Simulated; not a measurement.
# Mg2Ti2O6, a composed functional: a self-consistent calculation at fixed positions

Program: an electronic-structure code (development build), plane waves with its own PAW datasets. The cell is a known structure type with other elements put in, at an estimated volume. It was generated, and needn't be a real material.

## Input

Lengths are in Å, energies in eV and positions fractional. Keys for the starting density, mixing and convergence are left out.

```yaml
crystal:
  lattice:
    - [0.0, 5.22544819, 0.0]
    - [5.22544819, 0.0, 0.0]
    - [2.6127246, 2.6127246, -3.69822317]
  atoms:
    - { symbol: Mg, position: [0.75, 0.25, 0.5] }
    - { symbol: Mg, position: [0.25, 0.75, 0.5] }
    - { symbol: Ti, position: [0.0, 0.0, 0.0] }
    - { symbol: Ti, position: [0.5, 0.5, 0.0] }
    - { symbol: O, position: [0.25, 0.25, 0.5] }
    - { symbol: O, position: [0.75, 0.75, 0.5] }
    - { symbol: O, position: [0.7284, 0.2284, 0.0] }
    - { symbol: O, position: [0.2284, 0.2716, 0.0] }
    - { symbol: O, position: [0.2716, 0.7716, 0.0] }
    - { symbol: O, position: [0.7716, 0.7284, 0.0] }
kpoints:
  mp_grid: { grid: [4, 4, 5], shift: [0.0, 0.0, 0.5] }
magnetization:
  spin_polarized: false
scf:
  occupations: { method: fermi_dirac }
  lower_state_search: "off"
hamiltonian:
  pseudopotentials: { kind: paw }
  xc: { exchange: rpbe, correlation: lda }
basis:
  ecutwfc: 420
```

## Result

- Free energy: -12403.8345 eV per cell, -1240.3834 eV per atom (its zero depends on the PAW datasets)
- Energy extrapolated to zero smearing: -12403.8345 eV per cell
- Valence electrons: 80
- k-points at the start of the run: 27
- Spin: not polarised

Electrons near each atom are the smooth valence density's integral over a sphere (radii in Å: Mg 1.40, Ti 1.40, O 0.95). The spheres may overlap, only waves up to 11 Å⁻¹ are summed, and the values aren't ionic charges.

| Atom | Electrons |
|---|---|
| Mg 1 | 8.58 |
| Mg 2 | 8.58 |
| Ti 3 | 13.15 |
| Ti 4 | 13.15 |
| O 5 | 5.88 |
| O 6 | 5.88 |
| O 7 | 5.88 |
| O 8 | 5.88 |
| O 9 | 5.88 |
| O 10 | 5.88 |

Long-wave Fourier components of the smooth valence density, as the integral over the cell of the density times exp(-iG·r), in electrons:

| h k l | d, Å | Re | Im |
|---|---|---|---|
| 0 0 1 | 3.698 | 11.7 | 0.00 |
| 1 1 1 | 3.695 | 11.2 | 0.00 |
| 1 -1 0 | 3.695 | 11.2 | 0.00 |
| 1 1 0 | 2.614 | 17.4 | 0.00 |
| 1 1 2 | 2.614 | 17.4 | 0.00 |
| 1 -1 1 | 2.614 | 17.4 | 0.00 |
| 1 -1 -1 | 2.614 | 17.4 | 0.00 |
| 0 2 1 | 2.613 | 18.3 | 0.00 |
| 2 0 1 | 2.613 | 18.3 | 0.00 |
| 1 2 1 | 2.228 | 3.81 | 0.00 |
| 1 2 2 | 2.228 | 3.81 | 0.00 |
| 1 -2 0 | 2.228 | -3.81 | 0.00 |
| 2 1 1 | 2.228 | -3.81 | 0.00 |
| 2 1 2 | 2.228 | -3.81 | 0.00 |

This state isn't known to be the ground state.
